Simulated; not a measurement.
# O6Li4Si2, a composed functional: a self-consistent calculation at fixed positions

Program: an electronic-structure code (development build), plane waves with its own PAW datasets. The cell is strained, with displaced atoms. It was generated, and needn't be a real material.

## Input

Lengths are in Å, energies in eV and positions fractional. Keys for the starting density, mixing and convergence are left out.

```yaml
crystal:
  lattice:
    - [0.000728, 5.486505, 0.002557]
    - [4.760645, -2.742621, -0.002965]
    - [0.001685, -0.002215, -4.754377]
  atoms:
    - { symbol: O, position: [0.476049, 0.257854, 0.57594] }
    - { symbol: O, position: [0.532252, 0.722912, 0.070022] }
    - { symbol: O, position: [0.182462, 0.719392, 0.516779] }
    - { symbol: O, position: [0.828776, 0.300613, 0.06593] }
    - { symbol: O, position: [0.096315, 0.968213, 0.152658] }
    - { symbol: O, position: [0.931503, 0.032545, 0.646782] }
    - { symbol: Li, position: [0.478743, 0.320269, 0.002757] }
    - { symbol: Li, position: [0.529924, 0.709872, 0.487547] }
    - { symbol: Li, position: [0.156543, 0.704679, 0.996132] }
    - { symbol: Li, position: [0.834909, 0.324897, 0.502065] }
    - { symbol: Si, position: [0.169977, 0.013668, 0.447904] }
    - { symbol: Si, position: [0.870184, 0.979259, 0.934754] }
kpoints:
  mp_grid: { grid: [4, 4, 4], shift: [0.0, 0.5, 0.0] }
magnetization:
  spin_polarized: false
scf:
  occupations: { method: fermi_dirac }
  lower_state_search: "off"
hamiltonian:
  pseudopotentials: { kind: paw }
  xc: { exchange: r2scan, correlation: pbe }
basis:
  ecutwfc: 500
```

## Result

- Free energy: -5520.8185 eV per cell, -460.0682 eV per atom (its zero depends on the PAW datasets)
- Energy extrapolated to zero smearing: -5520.8185 eV per cell
- Valence electrons: 56
- k-points at the start of the run: 32
- Spin: not polarised

Electrons near each atom are the smooth valence density's integral over a sphere (radii in Å: O 0.95, Li 1.40, Si 1.40). The spheres may overlap, only waves up to 11 Å⁻¹ are summed, and the values aren't ionic charges.

| Atom | Electrons |
|---|---|
| O 1 | 5.83 |
| O 2 | 5.73 |
| O 3 | 5.83 |
| O 4 | 5.66 |
| O 5 | 6.20 |
| O 6 | 6.21 |
| Li 7 | 3.17 |
| Li 8 | 3.15 |
| Li 9 | 3.53 |
| Li 10 | 3.50 |
| Si 11 | 7.79 |
| Si 12 | 6.90 |

Long-wave Fourier components of the smooth valence density, as the integral over the cell of the density times exp(-iG·r), in electrons:

| h k l | d, Å | Re | Im |
|---|---|---|---|
| 0 1 0 | 4.761 | 7.41 | 0.44 |
| 1 0 0 | 4.754 | 3.67 | -0.82 |
| 0 0 1 | 4.754 | -0.53 | -1.60 |
| 1 -1 0 | 4.753 | 0.60 | -2.08 |
| 0 1 1 | 3.365 | 2.31 | 1.73 |
| 1 -1 -1 | 3.363 | 2.21 | 2.76 |
| 0 1 -1 | 3.363 | -4.76 | 0.19 |
| 1 0 -1 | 3.363 | 1.41 | 5.45 |
| 1 0 1 | 3.361 | -1.45 | 4.77 |
| 1 -1 1 | 3.360 | 0.21 | 5.76 |
| 1 1 0 | 2.748 | 17.6 | -1.66 |
| 1 -2 0 | 2.747 | 17.5 | -1.21 |
| 2 -1 0 | 2.743 | -11.4 | -0.31 |
| 0 2 0 | 2.381 | -10.9 | 0.88 |

This state isn't known to be the ground state.
